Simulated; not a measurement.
# Ga2H2Sr, PBE: a self-consistent calculation at fixed positions

Program: an electronic-structure code (development build), plane waves with its own PAW datasets. The cell matches entry 4123997 of the Crystallography Open Database, at 0.990 times its volume per atom.

## Input

Lengths are in Å, energies in eV and positions fractional. Keys for the starting density, mixing and convergence are left out.

```yaml
crystal:
  lattice:
    - [2.188878, 3.791244, 0.0]
    - [-2.188878, 3.791244, 0.0]
    - [0.0, 0.0, 4.68248]
  atoms:
    - { symbol: Ga, position: [0.3333, 0.3334, 0.4656] }
    - { symbol: Ga, position: [0.6667, 0.6666, 0.5344] }
    - { symbol: H, position: [0.3333, 0.3334, 0.1067] }
    - { symbol: H, position: [0.6667, 0.6666, 0.8933] }
    - { symbol: Sr, position: [0.0, 0.0, 0.0] }
kpoints:
  mp_grid: { grid: [5, 5, 4], shift: [0.0, 0.0, 0.5] }
magnetization:
  spin_polarized: false
scf:
  occupations: { method: fermi_dirac }
  lower_state_search: "off"
hamiltonian:
  pseudopotentials: { kind: paw }
  xc: pbe
basis:
  ecutwfc: 420
```

## Result

- Free energy: -11144.0277 eV per cell, -2228.8055 eV per atom (its zero depends on the PAW datasets)
- Energy extrapolated to zero smearing: -11144.0204 eV per cell
- Valence electrons: 38
- k-points at the start of the run: 30
- Spin: not polarised

Electrons near each atom are the smooth valence density's integral over a sphere (radii in Å: Ga 1.40, H 0.66, Sr 1.40). The spheres may overlap, only waves up to 11 Å⁻¹ are summed, and the values aren't ionic charges.

| Atom | Electrons |
|---|---|
| Ga 1 | 12.26 |
| Ga 2 | 12.26 |
| H 3 | 0.67 |
| H 4 | 0.67 |
| Sr 5 | 8.05 |

Long-wave Fourier components of the smooth valence density, as its integral over the cell times exp(-iG·r), in electrons:

| h k l | d, Å | Re | Im |
|---|---|---|---|
| 0 0 1 | 4.683 | -13.3 | 0.00 |
| 0 1 0 | 3.791 | -5.17 | 0.00 |
| 1 1 0 | 3.791 | -5.16 | 0.00 |
| 1 0 0 | 3.791 | -5.16 | 0.00 |
| 0 1 1 | 2.946 | 8.65 | 0.00 |
| 0 1 -1 | 2.946 | 16.8 | 0.00 |
| 1 1 1 | 2.946 | 16.8 | 0.00 |
| 1 1 -1 | 2.946 | 8.64 | 0.00 |
| 1 0 1 | 2.946 | 8.64 | 0.00 |
| 1 0 -1 | 2.946 | 16.8 | 0.00 |
| 0 0 2 | 2.341 | 17.7 | 0.00 |
| 1 2 0 | 2.189 | 18.6 | 0.00 |
| 1 -1 0 | 2.189 | 18.6 | 0.00 |
| 2 1 0 | 2.189 | 18.6 | 0.00 |

This state isn't known to be the ground state.
